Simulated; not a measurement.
# Ge4Mg2Y4, PBE: a self-consistent calculation at fixed positions

Program: an electronic-structure code (development build), plane waves with its own PAW datasets. The cell is a known structure type with other elements put in, then strained and with its atoms displaced. It was generated, and needn't be a real material.

## Input

Lengths are in Å, energies in eV and positions fractional. Keys for the starting density, mixing and convergence are left out.

```yaml
crystal:
  lattice:
    - [7.182772, -0.00273, -0.027013]
    - [-0.00273, 7.241307, 0.024501]
    - [-0.015867, 0.014392, 4.210972]
  atoms:
    - { symbol: Ge, position: [0.133151, 0.650965, 0.46739] }
    - { symbol: Ge, position: [0.391819, 0.105066, 0.491736] }
    - { symbol: Ge, position: [0.879945, 0.380626, 0.527986] }
    - { symbol: Ge, position: [0.614947, 0.857713, 0.529088] }
    - { symbol: Mg, position: [0.012257, 0.993883, 0.504689] }
    - { symbol: Mg, position: [0.485336, 0.498955, 0.504356] }
    - { symbol: "Y", position: [0.161526, 0.324742, 0.999965] }
    - { symbol: "Y", position: [0.698398, 0.18397, 0.974343] }
    - { symbol: "Y", position: [0.829724, 0.677985, 0.994209] }
    - { symbol: "Y", position: [0.318275, 0.827871, 0.995307] }
kpoints:
  mp_grid: { grid: [3, 3, 4], shift: [0.0, 0.0, 0.0] }
magnetization:
  spin_polarized: false
scf:
  occupations: { method: gaussian, width: 0.0315 }
  lower_state_search: "off"
hamiltonian:
  pseudopotentials: { kind: paw }
  xc: pbe
basis:
  ecutwfc: 420
```

## Result

- Free energy: -36429.2679 eV per cell, -3642.9268 eV per atom (its zero depends on the PAW datasets)
- Energy extrapolated to zero smearing: -36429.2666 eV per cell
- Valence electrons: 120
- k-points at the start of the run: 19
- Spin: not polarised

Electrons near each atom are the smooth valence density's integral over a sphere (radii in Å: Ge 1.40, Mg 1.40, Y 1.40). The spheres may overlap, only waves up to 11 Å⁻¹ are summed, and the values aren't ionic charges.

| Atom | Electrons |
|---|---|
| Ge 1 | 13.19 |
| Ge 2 | 13.14 |
| Ge 3 | 13.16 |
| Ge 4 | 13.17 |
| Mg 5 | 9.00 |
| Mg 6 | 8.96 |
| Y 7 | 8.89 |
| Y 8 | 8.93 |
| Y 9 | 8.92 |
| Y 10 | 9.00 |

Long-wave Fourier components of the smooth valence density, as its integral over the cell times exp(-iG·r), in electrons:

| h k l | d, Å | Re | Im |
|---|---|---|---|
| 0 1 0 | 7.241 | 1.17 | 3.96 |
| 1 0 0 | 7.183 | 0.90 | -1.27 |
| 1 -1 0 | 5.101 | -16.6 | -0.81 |
| 1 1 0 | 5.098 | -10.4 | -3.38 |
| 0 0 1 | 4.211 | -32.3 | 3.30 |
| 0 1 1 | 3.651 | 0.42 | -2.19 |
| 1 0 -1 | 3.645 | 8.84 | 3.38 |
| 0 1 -1 | 3.629 | -3.11 | -4.41 |
| 1 0 1 | 3.621 | -2.29 | 0.55 |
| 0 2 0 | 3.621 | -2.54 | 2.05 |
| 2 0 0 | 3.591 | 2.93 | 0.78 |
| 1 -1 -1 | 3.264 | 4.59 | 1.73 |
| 1 1 -1 | 3.247 | -3.50 | 1.61 |
| 1 1 1 | 3.246 | 3.74 | -0.11 |

This state isn't known to be the ground state.
